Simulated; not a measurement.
# ZrF3, r2SCAN: a self-consistent calculation at fixed positions

Program: an electronic-structure code (development build), plane waves with its own PAW datasets. The cell is a known structure type with other elements put in, at an estimated volume. It was generated, and needn't be a real material.

## Input

Lengths are in Å, energies in eV and positions fractional. Keys for the starting density, mixing and convergence are left out.

```yaml
crystal:
  lattice:
    - [3.572712, 0.0, 0.0]
    - [0.0, 3.572712, 0.0]
    - [0.0, 0.0, 3.572712]
  atoms:
    - { symbol: Zr, position: [0.0, 0.0, 0.0] }
    - { symbol: F, position: [0.0, 0.5, 0.5] }
    - { symbol: F, position: [0.5, 0.0, 0.5] }
    - { symbol: F, position: [0.5, 0.5, 0.0] }
kpoints:
  mp_grid: { grid: [5, 5, 5], shift: [0.0, 0.0, 0.0] }
magnetization:
  spin_polarized: false
scf:
  occupations: { method: fermi_dirac }
  lower_state_search: "off"
hamiltonian:
  pseudopotentials: { kind: paw }
  xc: r2scan
basis:
  ecutwfc: 500
```

## Result

- Free energy: -6627.7522 eV per cell, -1656.9380 eV per atom (its zero depends on the PAW datasets)
- Energy extrapolated to zero smearing: -6627.7309 eV per cell
- Valence electrons: 33
- k-points at the start of the run: 10
- Spin: not polarised

Electrons near each atom are the smooth valence density's integral over a sphere (radii in Å: Zr 1.40, F 0.96). The spheres may overlap, only waves up to 11 Å⁻¹ are summed, and the values aren't ionic charges.

| Atom | Electrons |
|---|---|
| Zr 1 | 9.47 |
| F 2 | 6.72 |
| F 3 | 6.72 |
| F 4 | 6.72 |

Long-wave Fourier components of the smooth valence density, as its integral over the cell times exp(-iG·r), in electrons:

| h k l | d, Å | Re | Im |
|---|---|---|---|
| 0 0 1 | 3.573 | 0.82 | 0.00 |
| 0 1 0 | 3.573 | 0.82 | 0.00 |
| 1 0 0 | 3.573 | 0.82 | 0.00 |
| 0 1 1 | 2.526 | -0.22 | 0.00 |
| 0 1 -1 | 2.526 | -0.22 | 0.00 |
| 1 0 1 | 2.526 | -0.22 | 0.00 |
| 1 0 -1 | 2.526 | -0.22 | 0.00 |
| 1 1 0 | 2.526 | -0.22 | 0.00 |
| 1 -1 0 | 2.526 | -0.22 | 0.00 |
| 1 1 1 | 2.063 | 15.7 | 0.00 |
| 1 1 -1 | 2.063 | 15.7 | 0.00 |
| 1 -1 1 | 2.063 | 15.7 | 0.00 |
| 1 -1 -1 | 2.063 | 15.7 | 0.00 |
| 0 0 2 | 1.786 | 13.0 | 0.00 |

This state isn't known to be the ground state.
